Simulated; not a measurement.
# WCrS2, r2SCAN +U: a self-consistent calculation at fixed positions

Program: an electronic-structure code (development build), plane waves with its own PAW datasets. The cell is a known structure type with other elements put in, then strained and with its atoms displaced. It was generated, and needn't be a real material.

## Input

Lengths are in Å, energies in eV and positions fractional. Keys for the starting density, mixing and convergence are left out.

```yaml
crystal:
  lattice:
    - [1.720071, 3.109177, 0.042623]
    - [-1.627225, 3.055572, 0.065241]
    - [-0.0751, -1.933353, 6.54825]
  atoms:
    - { symbol: W, position: [0.103531, 0.19324, 0.460963], spin: 0.0 }
    - { symbol: Cr, position: [0.965074, 0.017592, 0.98388], spin: -1.0 }
    - { symbol: S, position: [0.252027, 0.278069, 0.813726] }
    - { symbol: S, position: [0.764691, 0.720792, 0.206655] }
kpoints:
  mp_grid: { grid: [6, 6, 3], shift: [0.0, 0.5, 0.0] }
magnetization:
  spin_polarized: true
scf:
  occupations: { method: fermi_dirac }
hamiltonian:
  pseudopotentials: { kind: paw }
  xc: r2scan
  hubbard:
    projectors: atomic
    sites:
      - { species: Cr, l: d, u_eff: 1.46 }
      - { species: W, l: d, u_eff: 1.09 }
    double_counting: amf
basis:
  ecutwfc: 500
```

## Result

- Free energy: -15592.1533 eV per cell, -3898.0383 eV per atom (its zero depends on the PAW datasets)
- Valence electrons: 40
- Spin: collinear
- Total spin moment of the cell: about -3.8 μB

Electrons near each atom are the smooth valence density's integral over a sphere (radii in Å: W 1.40, Cr 1.40, S 1.32). The spheres may overlap, only waves up to 11 Å⁻¹ are summed, and the values aren't ionic charges. The spin moments are the program's own, from other spheres that don't overlap.

| Atom | Electrons | Spin moment, μB |
|---|---|---|
| W 1 | 12.20 | -0.42 |
| Cr 2 | 13.65 | -2.70 |
| S 3 | 5.75 | 0.03 |
| S 4 | 5.62 | 0.00 |

Long-wave Fourier components of the smooth valence density, as its integral over the cell times exp(-iG·r), in electrons:

| h k l | d, Å | Re | Im |
|---|---|---|---|
| 0 0 1 | 6.581 | 4.20 | -1.78 |
| 0 0 2 | 3.290 | 12.2 | 6.40 |
| 1 1 -1 | 3.026 | 12.1 | 6.36 |
| 1 1 0 | 2.971 | 2.12 | -5.59 |
| 1 0 0 | 2.948 | 14.9 | -2.31 |
| 0 1 0 | 2.884 | 10.5 | -7.51 |
| 1 0 -1 | 2.849 | 0.36 | 6.35 |
| 0 1 -1 | 2.762 | 3.59 | 4.29 |
| 1 1 -2 | 2.571 | 7.43 | -4.75 |
| 1 0 1 | 2.556 | 6.11 | 4.55 |
| 0 1 1 | 2.534 | 8.21 | 4.59 |
| 1 1 1 | 2.472 | 6.57 | 7.51 |
| 1 0 -2 | 2.373 | 7.97 | -4.82 |
| 0 1 -2 | 2.306 | 5.22 | -7.46 |

This state isn't known to be the ground state.
